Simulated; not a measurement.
# Te6Rb2KCr, RPBE: a self-consistent calculation at fixed positions

Program: an electronic-structure code (development build), plane waves with its own PAW datasets. The cell is a known structure type with other elements put in, at an estimated volume. It was generated, and needn't be a real material.

## Input

Lengths are in Å, energies in eV and positions fractional. Keys for the starting density, mixing and convergence are left out.

```yaml
crystal:
  lattice:
    - [0.0, 5.264395, 5.264395]
    - [5.264395, 0.0, 5.264395]
    - [5.264395, 5.264395, 0.0]
  atoms:
    - { symbol: Te, position: [0.78, 0.22, 0.22] }
    - { symbol: Te, position: [0.22, 0.78, 0.22] }
    - { symbol: Te, position: [0.22, 0.78, 0.78] }
    - { symbol: Te, position: [0.78, 0.22, 0.78] }
    - { symbol: Te, position: [0.22, 0.22, 0.78] }
    - { symbol: Te, position: [0.78, 0.78, 0.22] }
    - { symbol: Rb, position: [0.25, 0.25, 0.25] }
    - { symbol: Rb, position: [0.75, 0.75, 0.75] }
    - { symbol: K, position: [0.5, 0.5, 0.5] }
    - { symbol: Cr, position: [0.0, 0.0, 0.0] }
kpoints:
  mp_grid: { grid: [3, 3, 3], shift: [0.0, 0.0, 0.0] }
magnetization:
  spin_polarized: false
scf:
  occupations: { method: gaussian, width: 0.0378 }
  lower_state_search: "off"
hamiltonian:
  pseudopotentials: { kind: paw }
  xc: rpbe
basis:
  ecutwfc: 420
```

## Result

- Free energy: -53402.0867 eV per cell, -5340.2087 eV per atom (its zero depends on the PAW datasets)
- Energy extrapolated to zero smearing: -53402.0710 eV per cell
- Valence electrons: 137
- k-points at the start of the run: 4
- Spin: not polarised

Electrons near each atom are the smooth valence density's integral over a sphere (radii in Å: Te 1.40, Rb 1.40, K 1.40, Cr 1.40). The spheres may overlap, only waves up to 11 Å⁻¹ are summed, and the values aren't ionic charges.

| Atom | Electrons |
|---|---|
| Te 1 | 14.25 |
| Te 2 | 14.25 |
| Te 3 | 14.25 |
| Te 4 | 14.25 |
| Te 5 | 14.25 |
| Te 6 | 14.25 |
| Rb 7 | 7.48 |
| Rb 8 | 7.48 |
| K 9 | 8.11 |
| Cr 10 | 14.96 |

Long-wave Fourier components of the smooth valence density, as its integral over the cell times exp(-iG·r), in electrons:

| h k l | d, Å | Re | Im |
|---|---|---|---|
| 0 0 1 | 6.079 | 20.4 | 0.00 |
| 0 1 0 | 6.079 | 20.4 | 0.00 |
| 1 0 0 | 6.079 | 20.4 | 0.00 |
| 1 1 1 | 6.079 | 20.4 | 0.00 |
| 0 1 1 | 5.264 | 34.1 | 0.00 |
| 1 0 1 | 5.264 | 34.1 | 0.00 |
| 1 1 0 | 5.264 | 34.1 | 0.00 |
| 0 1 -1 | 3.723 | 8.09 | 0.00 |
| 1 0 -1 | 3.723 | 8.09 | 0.00 |
| 1 1 2 | 3.723 | 8.09 | 0.00 |
| 1 2 1 | 3.723 | 8.09 | 0.00 |
| 1 -1 0 | 3.723 | 8.09 | 0.00 |
| 2 1 1 | 3.723 | 8.09 | 0.00 |
| 0 1 2 | 3.175 | 1.47 | 0.00 |

This state isn't known to be the ground state.
